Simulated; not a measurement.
# Au6Sn5C2, r2SCAN: a self-consistent calculation at fixed positions

Program: an electronic-structure code (development build), plane waves with its own PAW datasets. The cell is a known structure type with other elements put in, at an estimated volume. It was generated, and needn't be a real material.

## Input

Lengths are in Å, energies in eV and positions fractional. Keys for the starting density, mixing and convergence are left out.

```yaml
crystal:
  lattice:
    - [6.837587, 0.0, 0.0]
    - [-3.418794, 5.921527, 0.0]
    - [0.0, 0.0, 5.802253]
  atoms:
    - { symbol: Au, position: [0.2551, 0.0, 0.2545] }
    - { symbol: Au, position: [0.7449, 0.7449, 0.7455] }
    - { symbol: Au, position: [0.0, 0.2551, 0.2545] }
    - { symbol: Au, position: [0.2551, 0.0, 0.7455] }
    - { symbol: Au, position: [0.7449, 0.7449, 0.2545] }
    - { symbol: Au, position: [0.0, 0.2551, 0.7455] }
    - { symbol: Sn, position: [0.3333, 0.6667, 0.5] }
    - { symbol: Sn, position: [0.6667, 0.3333, 0.5] }
    - { symbol: Sn, position: [0.0, 0.5968, 0.0] }
    - { symbol: Sn, position: [0.5968, 0.0, 0.0] }
    - { symbol: Sn, position: [0.4032, 0.4032, 0.0] }
    - { symbol: C, position: [0.0, 0.0, 0.0] }
    - { symbol: C, position: [0.0, 0.0, 0.5] }
kpoints:
  mp_grid: { grid: [3, 3, 3], shift: [0.0, 0.0, 0.5] }
magnetization:
  spin_polarized: false
scf:
  occupations: { method: gaussian, width: 0.1105 }
  lower_state_search: "off"
hamiltonian:
  pseudopotentials: { kind: paw }
  xc: r2scan
basis:
  ecutwfc: 500
```

## Result

- Free energy: -109666.9076 eV per cell, -8435.9160 eV per atom (its zero depends on the PAW datasets)
- Energy extrapolated to zero smearing: -109666.8914 eV per cell
- Valence electrons: 192
- k-points at the start of the run: 8
- Spin: not polarised

Electrons near each atom are the smooth valence density's integral over a sphere (radii in Å: Au 1.40, Sn 1.40, C 1.06). The spheres may overlap, only waves up to 11 Å⁻¹ are summed, and the values aren't ionic charges.

| Atom | Electrons |
|---|---|
| Au 1 | 18.09 |
| Au 2 | 18.09 |
| Au 3 | 18.09 |
| Au 4 | 18.09 |
| Au 5 | 18.09 |
| Au 6 | 18.09 |
| Sn 7 | 12.17 |
| Sn 8 | 12.17 |
| Sn 9 | 12.32 |
| Sn 10 | 12.32 |
| Sn 11 | 12.32 |
| C 12 | 3.67 |
| C 13 | 3.65 |

Long-wave Fourier components of the smooth valence density, as its integral over the cell times exp(-iG·r), in electrons:

| h k l | d, Å | Re | Im |
|---|---|---|---|
| 0 1 0 | 5.921 | 18.5 | 0.00 |
| 1 0 0 | 5.921 | 18.5 | 0.00 |
| 1 -1 0 | 5.921 | 18.5 | 0.00 |
| 0 0 1 | 5.802 | 8.97 | 0.00 |
| 1 0 1 | 4.144 | 2.87 | 0.00 |
| 1 0 -1 | 4.144 | 2.87 | 0.00 |
| 0 1 1 | 4.144 | 2.87 | 0.00 |
| 0 1 -1 | 4.144 | 2.87 | 0.00 |
| 1 -1 1 | 4.144 | 2.89 | 0.00 |
| 1 -1 -1 | 4.144 | 2.89 | 0.00 |
| 1 1 0 | 3.419 | -16.1 | -34.9 |
| 1 -2 0 | 3.419 | -16.1 | -34.9 |
| 2 -1 0 | 3.419 | -16.1 | 34.9 |
| 0 2 0 | 2.961 | -13.0 | 0.00 |

This state isn't known to be the ground state.
